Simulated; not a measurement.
# CH3Br, PBE: a self-consistent calculation at fixed positions

Program: an electronic-structure code (development build), plane waves with its own PAW datasets. The system is an isolated atom, molecule or cluster in a periodic box.

## Input

Lengths are in Å, energies in eV and positions fractional. Keys for the starting density, mixing and convergence are left out.

```yaml
crystal:
  lattice:
    - [9.497634, 0.0, 0.0]
    - [0.0, 10.226625, 0.0]
    - [0.0, 0.0, 9.556859]
  atoms:
    - { symbol: C, position: [0.489305425, 0.438777327, 0.506151183] }
    - { symbol: H, position: [0.430334908, 0.389137857, 0.593965921] }
    - { symbol: Br, position: [0.408566007, 0.620558066, 0.491619105] }
    - { symbol: H, position: [0.47989576, 0.379441934, 0.406034079] }
    - { symbol: H, position: [0.591433993, 0.453779778, 0.551395358] }
kpoints:
  mp_grid: { grid: [1, 1, 1], shift: [0.0, 0.0, 0.0] }
magnetization:
  spin_polarized: false
scf:
  occupations: { method: fermi_dirac }
  lower_state_search: "off"
hamiltonian:
  pseudopotentials: { kind: paw }
  xc: pbe
total_charge: 1
basis:
  ecutwfc: 420
```

## Result

- Free energy: -3074.2796 eV per cell, -614.8559 eV per atom (its zero depends on the PAW datasets)
- Energy extrapolated to zero smearing: -3074.1686 eV per cell
- Valence electrons: 13
- k-points at the start of the run: 1
- Spin: not polarised

Electrons near each atom are the smooth valence density's integral over a sphere (radii in Å: C 1.06, H 0.66, Br 1.40). The spheres may overlap, only waves up to 11 Å⁻¹ are summed, and the values aren't ionic charges.

| Atom | Electrons |
|---|---|
| C 1 | 4.23 |
| H 2 | 0.79 |
| Br 3 | 5.74 |
| H 4 | 0.78 |
| H 5 | 0.86 |

Long-wave Fourier components of the smooth valence density, as its integral over the cell times exp(-iG·r), in electrons:

| h k l | d, Å | Re | Im |
|---|---|---|---|
| 0 1 0 | 10.227 | -9.97 | 1.36 |
| 0 0 1 | 9.557 | -11.9 | 0.09 |
| 1 0 0 | 9.498 | -11.0 | -3.47 |
| 0 1 1 | 6.982 | 9.41 | -1.47 |
| 0 1 -1 | 6.982 | 8.82 | -1.14 |
| 1 1 0 | 6.959 | 10.3 | 1.70 |
| 1 -1 0 | 6.959 | 6.74 | 2.98 |
| 1 0 1 | 6.737 | 9.89 | 3.05 |
| 1 0 -1 | 6.737 | 10.2 | 3.22 |
| 1 1 1 | 5.626 | -9.54 | -1.47 |
| 1 1 -1 | 5.626 | -9.35 | -1.48 |
| 1 -1 1 | 5.626 | -5.81 | -2.47 |
| 1 -1 -1 | 5.626 | -6.48 | -3.05 |
| 0 2 0 | 5.113 | 3.58 | -0.62 |

This state isn't known to be the ground state.
